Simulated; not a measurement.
# SrHfO3, PBE: a self-consistent calculation at fixed positions

Program: an electronic-structure code (development build), plane waves with its own PAW datasets. The cell is strained, with displaced atoms. It was generated, and needn't be a real material.

## Input

Lengths are in Å, energies in eV and positions fractional. Keys for the starting density, mixing and convergence are left out.

```yaml
crystal:
  lattice:
    - [4.130357, -0.041245, 0.024066]
    - [-0.041245, 4.105775, -0.011021]
    - [0.024066, -0.011021, 3.94068]
  atoms:
    - { symbol: Sr, position: [0.000144, 0.011337, 0.97382] }
    - { symbol: Hf, position: [0.49581, 0.493503, 0.509769] }
    - { symbol: O, position: [0.490154, 0.511521, 0.977734] }
    - { symbol: O, position: [0.02227, 0.491252, 0.502749] }
    - { symbol: O, position: [0.47707, 0.987592, 0.485686] }
kpoints:
  mp_grid: { grid: [4, 5, 5], shift: [0.5, 0.0, 0.5] }
magnetization:
  spin_polarized: false
scf:
  occupations: { method: fermi_dirac }
  lower_state_search: "off"
hamiltonian:
  pseudopotentials: { kind: paw }
  xc: pbe
basis:
  ecutwfc: 420
```

## Result

- Free energy: -20976.2567 eV per cell, -4195.2513 eV per atom (its zero depends on the PAW datasets)
- Energy extrapolated to zero smearing: -20976.2567 eV per cell
- Valence electrons: 54
- k-points at the start of the run: 50
- Spin: not polarised

Electrons near each atom are the smooth valence density's integral over a sphere (radii in Å: Sr 1.40, Hf 1.40, O 0.95). The spheres may overlap, only waves up to 11 Å⁻¹ are summed, and the values aren't ionic charges.

| Atom | Electrons |
|---|---|
| Sr 1 | 8.01 |
| Hf 2 | 24.99 |
| O 3 | 5.87 |
| O 4 | 5.78 |
| O 5 | 5.77 |

Long-wave Fourier components of the smooth valence density, as the integral over the cell of the density times exp(-iG·r), in electrons:

| h k l | d, Å | Re | Im |
|---|---|---|---|
| 1 0 0 | 4.130 | -19.5 | -2.39 |
| 0 1 0 | 4.105 | -19.5 | -0.78 |
| 0 0 1 | 3.940 | -19.3 | 2.59 |
| 1 -1 0 | 2.941 | 17.2 | 1.25 |
| 1 1 0 | 2.883 | 17.0 | 0.16 |
| 1 0 1 | 2.868 | 16.8 | 0.96 |
| 0 1 -1 | 2.850 | 16.6 | 2.02 |
| 0 1 1 | 2.835 | 16.7 | -0.81 |
| 1 0 -1 | 2.834 | 16.6 | 1.88 |
| 1 -1 1 | 2.371 | -0.27 | 2.69 |
| 1 -1 -1 | 2.343 | -0.07 | -1.75 |
| 1 1 1 | 2.332 | -0.28 | 1.45 |
| 1 1 -1 | 2.321 | -0.12 | -2.89 |
| 2 0 0 | 2.065 | 24.5 | 1.05 |

This state isn't known to be the ground state.
